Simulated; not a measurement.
# Te2Cr6O12, PBE +U: a self-consistent calculation at fixed positions

Program: an electronic-structure code (development build), plane waves with its own PAW datasets. The cell is a known structure type with other elements put in, at an estimated volume. It was generated, and needn't be a real material.

## Input

Lengths are in Å, energies in eV and positions fractional. Keys for the starting density, mixing and convergence are left out.

```yaml
crystal:
  lattice:
    - [2.58525961, 1.49260049, 4.64566434]
    - [-2.58525861, 4.47780247, 0.0]
    - [7.75577683, -1.49260049, -4.64566434]
  atoms:
    - { symbol: Te, position: [0.296, 0.852, 0.852] }
    - { symbol: Te, position: [0.796, 0.852, 0.352] }
    - { symbol: Cr, position: [0.296, 0.352, 0.352] }
    - { symbol: Cr, position: [0.796, 0.352, 0.852] }
    - { symbol: Cr, position: [0.204, 0.648, 0.148] }
    - { symbol: Cr, position: [0.704, 0.648, 0.648] }
    - { symbol: O, position: [0.347, 0.25, 0.097] }
    - { symbol: O, position: [0.847, 0.25, 0.597] }
    - { symbol: O, position: [0.0, 0.944, 0.75] }
    - { symbol: O, position: [0.5, 0.944, 0.25] }
    - { symbol: O, position: [0.153, 0.556, 0.903] }
    - { symbol: O, position: [0.653, 0.556, 0.403] }
    - { symbol: Cr, position: [0.204, 0.148, 0.648] }
    - { symbol: Cr, position: [0.704, 0.148, 0.148] }
    - { symbol: O, position: [0.153, 0.75, 0.403] }
    - { symbol: O, position: [0.653, 0.75, 0.903] }
    - { symbol: O, position: [0.0, 0.056, 0.25] }
    - { symbol: O, position: [0.5, 0.056, 0.75] }
    - { symbol: O, position: [0.347, 0.444, 0.597] }
    - { symbol: O, position: [0.847, 0.444, 0.097] }
kpoints:
  mp_grid: { grid: [4, 4, 3], shift: [0.5, 0.0, 0.0] }
magnetization:
  spin_polarized: true
scf:
  occupations: { method: fermi_dirac }
hamiltonian:
  pseudopotentials: { kind: paw }
  xc: pbe
  hubbard:
    projectors: all-electron-ortho-atomic
    sites: [{ species: Cr, l: d, u_eff: 2.03 }]
basis:
  ecutwfc: 420
```

## Result

- Free energy: -41025.6143 eV per cell, -2051.2807 eV per atom (its zero depends on the PAW datasets)
- Energy extrapolated to zero smearing: -41025.4922 eV per cell
- Valence electrons: 188
- k-points at the start of the run: 24
- Spin: collinear
- Total spin moment of the cell: about 20.0 μB

Electrons near each atom are the smooth valence density's integral over a sphere (radii in Å: Te 1.40, Cr 1.40, O 0.95). The spheres may overlap, only waves up to 11 Å⁻¹ are summed, and the values aren't ionic charges. The spin moments are the program's own, from other spheres that don't overlap.

| Atom | Electrons | Spin moment, μB |
|---|---|---|
| Te 1 | 14.60 | 0.00 |
| Te 2 | 14.60 | 0.00 |
| Cr 3 | 13.63 | 2.72 |
| Cr 4 | 13.63 | 2.72 |
| Cr 5 | 13.69 | 2.76 |
| Cr 6 | 13.69 | 2.76 |
| O 7 | 5.77 | -0.04 |
| O 8 | 5.77 | -0.04 |
| O 9 | 5.77 | -0.04 |
| O 10 | 5.77 | -0.04 |
| O 11 | 5.77 | -0.04 |
| O 12 | 5.77 | -0.04 |
| Cr 13 | 13.70 | 2.76 |
| Cr 14 | 13.70 | 2.76 |
| O 15 | 5.75 | -0.04 |
| O 16 | 5.75 | -0.04 |
| O 17 | 5.75 | -0.04 |
| O 18 | 5.75 | -0.04 |
| O 19 | 5.75 | -0.04 |
| O 20 | 5.75 | -0.04 |

Long-wave Fourier components of the smooth valence density, as its integral over the cell times exp(-iG·r), in electrons:

| h k l | d, Å | Re | Im |
|---|---|---|---|
| 1 0 -1 | 4.646 | -1.35 | -0.41 |
| 0 1 0 | 4.263 | 0.66 | 0.91 |
| 1 0 1 | 4.263 | 0.66 | -0.91 |
| 0 1 -2 | 4.263 | 0.66 | -0.91 |
| 1 1 -1 | 3.767 | -30.4 | -0.61 |
| 0 0 2 | 3.767 | -30.4 | 0.61 |
| 1 -1 1 | 3.767 | -30.4 | -0.61 |
| 1 -1 -1 | 2.750 | -53.2 | -0.27 |
| 2 0 0 | 2.750 | -53.2 | -0.27 |
| 1 1 -3 | 2.750 | -53.2 | -0.27 |
| 1 1 1 | 2.585 | 43.4 | 0.02 |
| 0 2 -2 | 2.585 | 43.4 | -0.03 |
| 1 -1 3 | 2.585 | 43.4 | -0.03 |
| 2 1 -2 | 2.366 | 0.04 | -0.85 |

This state isn't known to be the ground state.
